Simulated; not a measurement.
# Cl7Pb2Cs3, r2SCAN: a self-consistent calculation at fixed positions

Program: an electronic-structure code (development build), plane waves with its own PAW datasets. The cell is a known structure type with other elements put in, then strained and with its atoms displaced. It was generated, and needn't be a real material.

## Input

Lengths are in Å, energies in eV and positions fractional. Keys for the starting density, mixing and convergence are left out.

```yaml
crystal:
  lattice:
    - [0.027654, 5.362758, 0.023543]
    - [5.230077, 0.027654, -0.036696]
    - [2.724419, 2.633902, -13.746925]
  atoms:
    - { symbol: Cl, position: [0.487978, 0.510975, 0.000644] }
    - { symbol: Cl, position: [0.605607, 0.086058, 0.797635] }
    - { symbol: Cl, position: [0.108197, 0.605742, 0.797471] }
    - { symbol: Cl, position: [0.378416, 0.898148, 0.205257] }
    - { symbol: Cl, position: [0.909336, 0.397426, 0.203141] }
    - { symbol: Pb, position: [0.440472, 0.395227, 0.19382] }
    - { symbol: Pb, position: [0.576584, 0.587009, 0.804839] }
    - { symbol: Cs, position: [0.198048, 0.193299, 0.609615] }
    - { symbol: Cs, position: [0.807638, 0.815765, 0.380001] }
    - { symbol: Cl, position: [0.30728, 0.301192, 0.381714] }
    - { symbol: Cl, position: [0.678184, 0.685471, 0.621771] }
    - { symbol: Cs, position: [0.999677, 0.997341, 0.994969] }
kpoints:
  mp_grid: { grid: [4, 4, 2], shift: [0.0, 0.5, 0.5] }
magnetization:
  spin_polarized: false
scf:
  occupations: { method: fermi_dirac, width: 0.0919 }
  lower_state_search: "off"
hamiltonian:
  pseudopotentials: { kind: paw }
  xc: r2scan
basis:
  ecutwfc: 500
```

## Result

- Free energy: -48504.2098 eV per cell, -4042.0175 eV per atom (its zero depends on the PAW datasets)
- Energy extrapolated to zero smearing: -48504.2098 eV per cell
- Valence electrons: 104
- k-points at the start of the run: 16
- Spin: not polarised

Electrons near each atom are the smooth valence density's integral over a sphere (radii in Å: Cl 1.28, Pb 1.40, Cs 1.40). The spheres may overlap, only waves up to 11 Å⁻¹ are summed, and the values aren't ionic charges.

| Atom | Electrons |
|---|---|
| Cl 1 | 6.29 |
| Cl 2 | 6.30 |
| Cl 3 | 6.29 |
| Cl 4 | 6.30 |
| Cl 5 | 6.29 |
| Pb 6 | 12.07 |
| Pb 7 | 12.09 |
| Cs 8 | 6.69 |
| Cs 9 | 6.68 |
| Cl 10 | 6.28 |
| Cl 11 | 6.29 |
| Cs 12 | 6.67 |

Long-wave Fourier components of the smooth valence density, as its integral over the cell times exp(-iG·r), in electrons:

| h k l | d, Å | Re | Im |
|---|---|---|---|
| 0 0 1 | 13.739 | 9.75 | -0.07 |
| 0 0 2 | 6.870 | -23.5 | 0.58 |
| 1 0 0 | 5.272 | -19.5 | -0.59 |
| 1 0 1 | 5.254 | -15.1 | -0.42 |
| 0 1 1 | 5.151 | -18.3 | 0.00 |
| 0 1 0 | 5.124 | -16.8 | -0.25 |
| 1 0 -1 | 4.646 | 3.03 | 0.80 |
| 1 0 2 | 4.610 | 8.02 | -0.34 |
| 0 0 3 | 4.580 | -10.6 | 0.85 |
| 0 1 2 | 4.569 | 5.11 | 0.86 |
| 0 1 -1 | 4.514 | 5.71 | 1.41 |
| 1 0 -2 | 3.855 | 17.1 | -1.98 |
| 1 0 3 | 3.821 | 17.4 | 0.70 |
| 0 1 3 | 3.815 | 17.7 | 2.27 |

This state isn't known to be the ground state.
